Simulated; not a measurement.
# Fe4C4O12, PBE +U: a self-consistent calculation at fixed positions

Program: an electronic-structure code (development build), plane waves with its own PAW datasets. The cell matches entry 9016410 of the Crystallography Open Database, at 1.030 times its volume per atom.

## Input

Lengths are in Å, energies in eV and positions fractional. Keys for the starting density, mixing and convergence are left out.

```yaml
crystal:
  lattice:
    - [2.27250816, -1.31203511, 8.92170545]
    - [-2.27250816, 1.31203511, 4.46085272]
    - [2.27250816, 3.93610534, 0.0]
  atoms:
    - { symbol: Fe, position: [0.0, 0.0, 0.0], spin: 4.0 }
    - { symbol: Fe, position: [0.5, 0.0, 0.5], spin: 4.0 }
    - { symbol: Fe, position: [0.0, 0.5, 0.5], spin: -4.0 }
    - { symbol: Fe, position: [0.5, 0.5, 0.0], spin: -4.0 }
    - { symbol: C, position: [0.25, 0.25, 0.0] }
    - { symbol: C, position: [0.75, 0.25, 0.5] }
    - { symbol: C, position: [0.25, 0.75, 0.5] }
    - { symbol: C, position: [0.75, 0.75, 0.0] }
    - { symbol: O, position: [0.39, 0.97, 0.14] }
    - { symbol: O, position: [0.89, 0.97, 0.64] }
    - { symbol: O, position: [0.11, 0.53, 0.14] }
    - { symbol: O, position: [0.61, 0.53, 0.64] }
    - { symbol: O, position: [0.25, 0.25, 0.72] }
    - { symbol: O, position: [0.75, 0.25, 0.22] }
    - { symbol: O, position: [0.11, 0.03, 0.36] }
    - { symbol: O, position: [0.61, 0.03, 0.86] }
    - { symbol: O, position: [0.39, 0.47, 0.36] }
    - { symbol: O, position: [0.89, 0.47, 0.86] }
    - { symbol: O, position: [0.25, 0.75, 0.78] }
    - { symbol: O, position: [0.75, 0.75, 0.28] }
kpoints:
  mp_grid: { grid: [3, 5, 4], shift: [0.0, 0.0, 0.0] }
magnetization:
  spin_polarized: true
scf:
  occupations: { method: fermi_dirac }
hamiltonian:
  pseudopotentials: { kind: paw }
  xc: pbe
  hubbard:
    projectors: all-electron-ortho-atomic
    sites: [{ species: Fe, l: d, u_eff: 3.0 }]
basis:
  ecutwfc: 420
```

## Result

- Free energy: -25722.1311 eV per cell, -1286.1066 eV per atom (its zero depends on the PAW datasets)
- Energy extrapolated to zero smearing: -25722.1311 eV per cell
- Valence electrons: 152
- k-points at the start of the run: 31
- Spin: collinear
- Total spin moment of the cell: about 0.0 μB

Electrons near each atom are the smooth valence density's integral over a sphere (radii in Å: Fe 1.40, C 1.06, O 0.95). The spheres may overlap, only waves up to 11 Å⁻¹ are summed, and the values aren't ionic charges. The spin moments are the program's own, from other spheres that don't overlap.

| Atom | Electrons | Spin moment, μB |
|---|---|---|
| Fe 1 | 16.14 | 3.28 |
| Fe 2 | 16.14 | 3.28 |
| Fe 3 | 16.14 | -3.28 |
| Fe 4 | 16.14 | -3.28 |
| C 5 | 6.16 | 0.00 |
| C 6 | 6.16 | 0.00 |
| C 7 | 6.16 | 0.00 |
| C 8 | 6.16 | 0.00 |
| O 9 | 6.08 | 0.00 |
| O 10 | 6.08 | 0.00 |
| O 11 | 6.08 | 0.00 |
| O 12 | 6.08 | 0.00 |
| O 13 | 6.08 | 0.00 |
| O 14 | 6.08 | 0.00 |
| O 15 | 6.08 | 0.00 |
| O 16 | 6.08 | 0.00 |
| O 17 | 6.08 | 0.00 |
| O 18 | 6.08 | 0.00 |
| O 19 | 6.08 | 0.00 |
| O 20 | 6.08 | 0.00 |

Long-wave Fourier components of the smooth valence density, as its integral over the cell times exp(-iG·r), in electrons:

| h k l | d, Å | Re | Im |
|---|---|---|---|
| 1 0 -1 | 3.776 | -0.07 | 0.00 |
| 1 0 1 | 3.776 | 0.07 | 0.00 |
| 1 1 1 | 3.393 | 27.1 | 0.00 |
| 2 0 0 | 3.393 | 27.4 | 0.00 |
| 1 1 -1 | 3.393 | 27.1 | 0.00 |
| 3 1 -1 | 2.549 | 57.9 | 0.00 |
| 3 1 1 | 2.549 | 57.9 | 0.00 |
| 2 2 0 | 2.549 | 57.5 | 0.00 |
| 0 0 2 | 2.272 | 24.4 | 0.00 |
| 1 -1 -1 | 2.272 | 24.7 | 0.00 |
| 1 -1 1 | 2.272 | 24.7 | 0.00 |
| 4 2 0 | 2.230 | -9.87 | 0.00 |
| 3 2 1 | 2.213 | 0.12 | 0.00 |
| 3 2 -1 | 2.213 | -0.12 | 0.00 |

This state isn't known to be the ground state.
